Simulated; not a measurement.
# Bi2CaC2O8, PBE: a self-consistent calculation at fixed positions

Program: an electronic-structure code (development build), plane waves with its own PAW datasets. The cell is a slab in vacuum. It was generated, and needn't be a real material.

## Input

Lengths are in Å, energies in eV and positions fractional. Keys for the starting density, mixing and convergence are left out.

```yaml
crystal:
  lattice:
    - [3.695185, 0.0, 0.0]
    - [1.764136, -12.06758, 0.0]
    - [0.0, 0.0, 20.70139241]
  atoms:
    - { symbol: Bi, position: [0.714905, 0.600132, 0.43603094] }
    - { symbol: Bi, position: [0.32651, 0.344834, 0.45917061] }
    - { symbol: Ca, position: [0.544222, 0.906732, 0.52315775] }
    - { symbol: C, position: [0.963018, 0.113643, 0.48891567] }
    - { symbol: C, position: [0.160777, 0.692414, 0.56761562] }
    - { symbol: O, position: [0.787382, 0.433563, 0.48287263] }
    - { symbol: O, position: [0.320916, 0.382196, 0.57122601] }
    - { symbol: O, position: [0.996257, 0.033604, 0.52513533] }
    - { symbol: O, position: [0.936306, 0.115212, 0.42877399] }
    - { symbol: O, position: [0.107131, 0.778063, 0.52854983] }
    - { symbol: O, position: [0.074055, 0.837065, 0.46367305] }
    - { symbol: O, position: [0.885481, 0.214733, 0.51989092] }
    - { symbol: O, position: [0.213893, 0.59412, 0.53435057] }
kpoints:
  mp_grid: { grid: [5, 2, 1], shift: [0.0, 0.5, 0.0] }
magnetization:
  spin_polarized: false
scf:
  occupations: { method: fermi_dirac }
hamiltonian:
  pseudopotentials: { kind: paw }
  xc: pbe
basis:
  ecutwfc: 420
```

## Result

- Free energy: -31638.2016 eV per cell, -2433.7078 eV per atom (its zero depends on the PAW datasets)
- Energy extrapolated to zero smearing: -31638.0418 eV per cell
- Valence electrons: 96
- k-points at the start of the run: 5
- Spin: not polarised

Electrons near each atom are the smooth valence density's integral over a sphere (radii in Å: Bi 1.40, Ca 1.40, C 1.06, O 0.95). The spheres may overlap, only waves up to 11 Å⁻¹ are summed, and the values aren't ionic charges.

| Atom | Electrons |
|---|---|
| Bi 1 | 12.60 |
| Bi 2 | 12.65 |
| Ca 3 | 8.47 |
| C 4 | 6.09 |
| C 5 | 4.62 |
| O 6 | 5.60 |
| O 7 | 5.22 |
| O 8 | 6.07 |
| O 9 | 5.91 |
| O 10 | 5.97 |
| O 11 | 5.55 |
| O 12 | 5.72 |
| O 13 | 5.70 |

Long-wave Fourier components of the smooth valence density, as its integral over the cell times exp(-iG·r), in electrons:

| h k l | d, Å | Re | Im |
|---|---|---|---|
| 0 0 1 | 20.701 | -91.0 | -4.57 |
| 0 1 0 | 12.068 | -9.17 | -0.48 |
| 0 1 1 | 10.425 | 5.95 | 3.34 |
| 0 1 -1 | 10.425 | 9.75 | -2.24 |
| 0 0 2 | 10.351 | 77.3 | 7.87 |
| 0 1 2 | 7.857 | -0.64 | -6.01 |
| 0 1 -2 | 7.857 | -8.01 | 4.61 |
| 0 0 3 | 6.901 | -57.9 | -9.08 |
| 0 2 0 | 6.034 | -0.26 | 2.79 |
| 0 1 3 | 5.990 | -5.63 | 8.26 |
| 0 1 -3 | 5.990 | 4.88 | -6.54 |
| 0 2 1 | 5.793 | -3.60 | -4.72 |
| 0 2 -1 | 5.793 | 4.14 | -2.23 |
| 0 2 2 | 5.213 | 6.03 | 7.26 |

This state isn't known to be the ground state.
